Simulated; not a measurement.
# Cu2La2Se2O, r2SCAN +U: a self-consistent calculation at fixed positions

Program: an electronic-structure code (development build), plane waves with its own PAW datasets. The cell is a crystal's, with a point defect. It was generated, and needn't be a real material.

## Input

Lengths are in Å, energies in eV and positions fractional. Keys for the starting density, mixing and convergence are left out.

```yaml
crystal:
  lattice:
    - [4.129908, -0.028711, 0.095168]
    - [-0.028711, 4.18554, 0.04653]
    - [0.205856, 0.100648, 9.002615]
  atoms:
    - { symbol: Cu, position: [0.218059, 0.758885, 0.522197] }
    - { symbol: Cu, position: [0.751542, 0.221657, 0.510039] }
    - { symbol: La, position: [0.288931, 0.30883, 0.147808] }
    - { symbol: La, position: [0.780434, 0.743304, 0.864162] }
    - { symbol: Se, position: [0.230809, 0.210627, 0.623699] }
    - { symbol: Se, position: [0.784727, 0.782679, 0.340117] }
    - { symbol: O, position: [0.237279, 0.746848, 0.005928] }
kpoints:
  mp_grid: { grid: [4, 4, 2], shift: [0.0, 0.0, 0.0] }
magnetization:
  spin_polarized: true
scf:
  occupations: { method: gaussian, width: 0.2136 }
hamiltonian:
  pseudopotentials: { kind: paw }
  xc: r2scan
  hubbard: { projectors: atomic, sites: [{ species: Cu, l: d, u_eff: 2.94 }] }
basis:
  ecutwfc: 500
```

## Result

- Free energy: -37323.3458 eV per cell, -5331.9065 eV per atom (its zero depends on the PAW datasets)
- Energy extrapolated to zero smearing: -37323.3359 eV per cell
- Valence electrons: 98
- k-points at the start of the run: 20
- Spin: collinear, with every site's spin moment under 0.01 μB

Electrons near each atom are the smooth valence density's integral over a sphere (radii in Å: Cu 1.40, La 1.40, Se 1.40, O 0.95). The spheres may overlap, only waves up to 11 Å⁻¹ are summed, and the values aren't ionic charges.

| Atom | Electrons |
|---|---|
| Cu 1 | 18.83 |
| Cu 2 | 18.75 |
| La 3 | 8.18 |
| La 4 | 8.15 |
| Se 5 | 15.50 |
| Se 6 | 15.15 |
| O 7 | 5.71 |

Long-wave Fourier components of the smooth valence density, as its integral over the cell times exp(-iG·r), in electrons:

| h k l | d, Å | Re | Im |
|---|---|---|---|
| 0 0 1 | 8.994 | -37.6 | 0.82 |
| 0 0 2 | 4.497 | 30.0 | -8.15 |
| 0 1 0 | 4.184 | 7.06 | 5.85 |
| 1 0 0 | 4.126 | 7.96 | -4.80 |
| 0 1 1 | 3.827 | 0.72 | 9.22 |
| 1 0 1 | 3.818 | 6.04 | -1.66 |
| 0 1 -1 | 3.761 | -18.2 | 5.62 |
| 1 0 -1 | 3.687 | -17.0 | -3.74 |
| 1 0 2 | 3.113 | -29.1 | -6.21 |
| 0 1 2 | 3.099 | -23.2 | 0.08 |
| 0 1 -2 | 3.029 | 28.2 | -0.07 |
| 0 0 3 | 2.998 | -11.8 | 15.6 |
| 1 0 -2 | 2.973 | 32.8 | -9.35 |
| 1 -1 0 | 2.960 | -3.81 | -3.18 |

This state isn't known to be the ground state.
